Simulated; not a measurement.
# N2Ag2O2C2ErPt, r2SCAN: a self-consistent calculation at fixed positions

Program: an electronic-structure code (development build), plane waves with its own PAW datasets. The cell is a stack of two films. It was generated, and needn't be a real material.

## Input

Lengths are in Å, energies in eV and positions fractional. Keys for the starting density, mixing and convergence are left out.

```yaml
crystal:
  lattice:
    - [3.330003, -0.0753, -0.048692]
    - [-0.921961, 5.477493, 0.028919]
    - [-0.140559, 0.029634, 9.701063]
  atoms:
    - { symbol: "N", position: [0.041641, 0.302627, 0.438408] }
    - { symbol: "N", position: [0.564264, 0.711253, 0.088444] }
    - { symbol: Ag, position: [0.822632, 0.511723, 0.271346] }
    - { symbol: Ag, position: [0.807811, 0.508783, 0.612091] }
    - { symbol: O, position: [0.214081, 0.889408, 0.43892] }
    - { symbol: O, position: [0.38655, 0.146604, 0.085099] }
    - { symbol: C, position: [0.141554, 0.085085, 0.429016] }
    - { symbol: C, position: [0.479974, 0.935889, 0.089974] }
    - { symbol: Er, position: [0.615848, 0.925032, 0.75243] }
    - { symbol: Pt, position: [0.955011, 0.609009, 0.946491] }
kpoints:
  mp_grid: { grid: [6, 4, 2], shift: [0.0, 0.5, 0.5] }
magnetization:
  spin_polarized: false
scf:
  occupations: { method: fermi_dirac, width: 0.0133 }
  lower_state_search: standard
hamiltonian:
  pseudopotentials: { kind: paw }
  xc: r2scan
basis:
  ecutwfc: 500
```

## Result

- Free energy: -42244.8568 eV per cell, -4224.4857 eV per atom (its zero depends on the PAW datasets)
- Energy extrapolated to zero smearing: -42244.8439 eV per cell
- Valence electrons: 108
- k-points at the start of the run: 24
- Spin: not polarised

Electrons near each atom are the smooth valence density's integral over a sphere (radii in Å: N 1.02, Ag 1.40, O 0.95, C 1.06, Er 1.40, Pt 1.40). The spheres may overlap, only waves up to 11 Å⁻¹ are summed, and the values aren't ionic charges.

| Atom | Electrons |
|---|---|
| N 1 | 5.11 |
| N 2 | 5.13 |
| Ag 3 | 17.92 |
| Ag 4 | 17.97 |
| O 5 | 6.05 |
| O 6 | 5.83 |
| C 7 | 5.36 |
| C 8 | 4.83 |
| Er 9 | 19.96 |
| Pt 10 | 16.88 |

Long-wave Fourier components of the smooth valence density, as its integral over the cell times exp(-iG·r), in electrons:

| h k l | d, Å | Re | Im |
|---|---|---|---|
| 0 0 1 | 9.698 | -0.75 | 7.17 |
| 0 1 0 | 5.455 | -17.7 | 19.3 |
| 0 0 2 | 4.849 | -5.05 | -3.96 |
| 0 1 1 | 4.765 | -7.79 | 23.8 |
| 0 1 -1 | 4.744 | 14.3 | -1.99 |
| 0 1 2 | 3.634 | -7.99 | 1.04 |
| 0 1 -2 | 3.615 | -2.81 | -7.17 |
| 1 0 0 | 3.270 | 7.47 | 28.9 |
| 0 0 3 | 3.233 | 12.9 | -1.96 |
| 1 0 -1 | 3.125 | 4.01 | 4.99 |
| 1 0 1 | 3.073 | -17.7 | -10.7 |
| 1 -1 0 | 3.071 | -20.2 | -22.0 |
| 1 -1 -1 | 2.953 | 13.5 | 7.68 |
| 1 -1 1 | 2.904 | -16.6 | -2.57 |

This state isn't known to be the ground state.
